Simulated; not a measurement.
# Mn2P2Re, PBEsol: a self-consistent calculation at fixed positions

Program: an electronic-structure code (development build), plane waves with its own PAW datasets. The cell is a known structure type with other elements put in, then strained and with its atoms displaced. It was generated, and needn't be a real material.

## Input

Lengths are in Å, energies in eV and positions fractional. Keys for the starting density, mixing and convergence are left out.

```yaml
crystal:
  lattice:
    - [4.132798, 0.011483, 0.066149]
    - [-2.056454, 3.569473, -0.045576]
    - [0.106058, -0.023144, 6.551609]
  atoms:
    - { symbol: Mn, position: [0.334994, 0.667548, 0.367169], spin: 4.5, spin_axis: [0.45581, -0.00189, 0.89008] }
    - { symbol: Mn, position: [0.662182, 0.332091, 0.628852], spin: 4.5, spin_axis: [0.43835, 0.00446, -0.89879] }
    - { symbol: P, position: [0.331176, 0.652846, 0.770251] }
    - { symbol: P, position: [0.669205, 0.338434, 0.232551] }
    - { symbol: Re, position: [0.99705, 0.981057, 0.99446], spin: 2, spin_axis: [0.45581, -0.00189, 0.89008] }
kpoints:
  mp_grid: { grid: [5, 5, 3], shift: [0.0, 0.0, 0.0] }
magnetization:
  noncollinear: true
  spin_orbit: false
scf:
  occupations: { method: fermi_dirac }
hamiltonian:
  pseudopotentials: { kind: paw }
  xc: pbesol
basis:
  ecutwfc: 420
```

## Result

- Free energy: -19951.5025 eV per cell, -3990.3005 eV per atom (its zero depends on the PAW datasets)
- Energy extrapolated to zero smearing: -19951.4356 eV per cell
- Valence electrons: 55
- k-points at the start of the run: 38
- Spin: spinor wavefunctions
- Total spin moment of the cell: about (-0.9, 0.0, -0.2) μB

Electrons near each atom are the smooth valence density's integral over a sphere (radii in Å: Mn 1.40, P 1.39, Re 1.40). The spheres may overlap, only waves up to 11 Å⁻¹ are summed, and the values aren't ionic charges. The spin moments are the program's own, under a smooth weight round each atom that overlaps its neighbours', so an atom can show some of a neighbour's spin and they needn't add up to the total.

| Atom | Electrons | Spin moment (x, y, z), μB |
|---|---|---|
| Mn 1 | 14.11 | 0.59, -0.01, 3.32 |
| Mn 2 | 14.12 | -0.09, 0.01, -3.35 |
| P 3 | 4.48 | 0.00, 0.00, -0.01 |
| P 4 | 4.48 | 0.00, 0.00, 0.01 |
| Re 5 | 13.12 | -0.99, 0.00, -0.15 |

Long-wave Fourier components of the smooth valence density, as its integral over the cell times exp(-iG·r), in electrons:

| h k l | d, Å | Re | Im |
|---|---|---|---|
| 0 0 1 | 6.549 | -4.64 | 0.21 |
| 1 0 0 | 3.586 | -4.46 | 0.08 |
| 0 1 0 | 3.575 | -4.33 | 1.07 |
| 1 -1 0 | 3.568 | -3.73 | -1.00 |
| 0 0 2 | 3.275 | 3.28 | 0.67 |
| 1 0 1 | 3.178 | 5.95 | 0.31 |
| 1 -1 1 | 3.175 | 25.7 | -0.01 |
| 0 1 -1 | 3.147 | 5.10 | 0.91 |
| 0 1 1 | 3.129 | 25.6 | 1.54 |
| 1 0 -1 | 3.114 | 25.7 | -0.25 |
| 1 -1 -1 | 3.093 | 4.96 | -1.19 |
| 1 -1 2 | 2.451 | -8.17 | -0.71 |
| 1 0 2 | 2.448 | 23.5 | 1.08 |
| 0 1 -2 | 2.423 | 23.5 | -0.03 |

This state isn't known to be the ground state.
